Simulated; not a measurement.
# Ni3Y3In3, r2SCANh: a self-consistent calculation at fixed positions

Program: an electronic-structure code (development build), plane waves with its own PAW datasets. The cell is a known structure type with other elements put in, at an estimated volume. It was generated, and needn't be a real material.

## Input

Lengths are in Å, energies in eV and positions fractional. Keys for the starting density, mixing and convergence are left out.

```yaml
crystal:
  lattice:
    - [7.370814, 0.0, 0.0]
    - [-3.685407, 6.383314, 0.0]
    - [0.0, 0.0, 3.804915]
  atoms:
    - { symbol: Ni, position: [0.3333, 0.6667, 0.0] }
    - { symbol: Ni, position: [0.6667, 0.3333, 0.0] }
    - { symbol: "Y", position: [0.40603, 0.0, 0.5] }
    - { symbol: "Y", position: [0.59397, 0.59397, 0.5] }
    - { symbol: "Y", position: [0.0, 0.40603, 0.5] }
    - { symbol: In, position: [0.7427, 0.0, 0.0] }
    - { symbol: In, position: [0.2573, 0.2573, 0.0] }
    - { symbol: In, position: [0.0, 0.7427, 0.0] }
    - { symbol: Ni, position: [0.0, 0.0, 0.5] }
kpoints:
  mp_grid: { grid: [2, 2, 3], shift: [0, 0, 0] }
magnetization:
  spin_polarized: false
scf:
  occupations: { method: fermi_dirac }
hamiltonian:
  pseudopotentials: { kind: paw }
  xc: r2scanh
basis:
  ecutwfc: 500
```

## Result

The hybrid ran on the mesh above. Its free energy and density were then corrected to a 3×3×5 mesh, by adding the change that an r2SCAN run showed between the two meshes.

- Free energy: -45951.0917 eV per cell, -5105.6769 eV per atom (its zero depends on the PAW datasets)
- Valence electrons: 126
- k-points at the start of the run: 6
- Spin: not polarised

Electrons near each atom are the smooth valence density's integral over a sphere (radii in Å: Ni 1.38, Y 1.40, In 1.40). The spheres may overlap, only waves up to 11 Å⁻¹ are summed, and the values aren't ionic charges.

| Atom | Electrons |
|---|---|
| Ni 1 | 17.65 |
| Ni 2 | 17.65 |
| Y 3 | 8.83 |
| Y 4 | 8.83 |
| Y 5 | 8.83 |
| In 6 | 11.64 |
| In 7 | 11.64 |
| In 8 | 11.64 |
| Ni 9 | 17.73 |

Long-wave Fourier components of the smooth valence density, as its integral over the cell times exp(-iG·r), in electrons:

| h k l | d, Å | Re | Im |
|---|---|---|---|
| 0 1 0 | 6.383 | 4.32 | 0.00 |
| 1 0 0 | 6.383 | 4.32 | 0.00 |
| 1 -1 0 | 6.383 | 4.30 | 0.00 |
| 0 0 1 | 3.805 | 22.5 | 0.00 |
| 1 1 0 | 3.685 | 26.8 | 5.49 |
| 1 -2 0 | 3.685 | 26.8 | 5.49 |
| 2 -1 0 | 3.685 | 26.8 | -5.49 |
| 0 1 1 | 3.268 | -17.4 | 0.00 |
| 0 1 -1 | 3.268 | -17.4 | 0.00 |
| 1 0 1 | 3.268 | -17.4 | 0.00 |
| 1 0 -1 | 3.268 | -17.4 | 0.00 |
| 1 -1 1 | 3.268 | -17.4 | 0.00 |
| 1 -1 -1 | 3.268 | -17.4 | 0.00 |
| 0 2 0 | 3.192 | 1.85 | 0.00 |

This state isn't known to be the ground state.
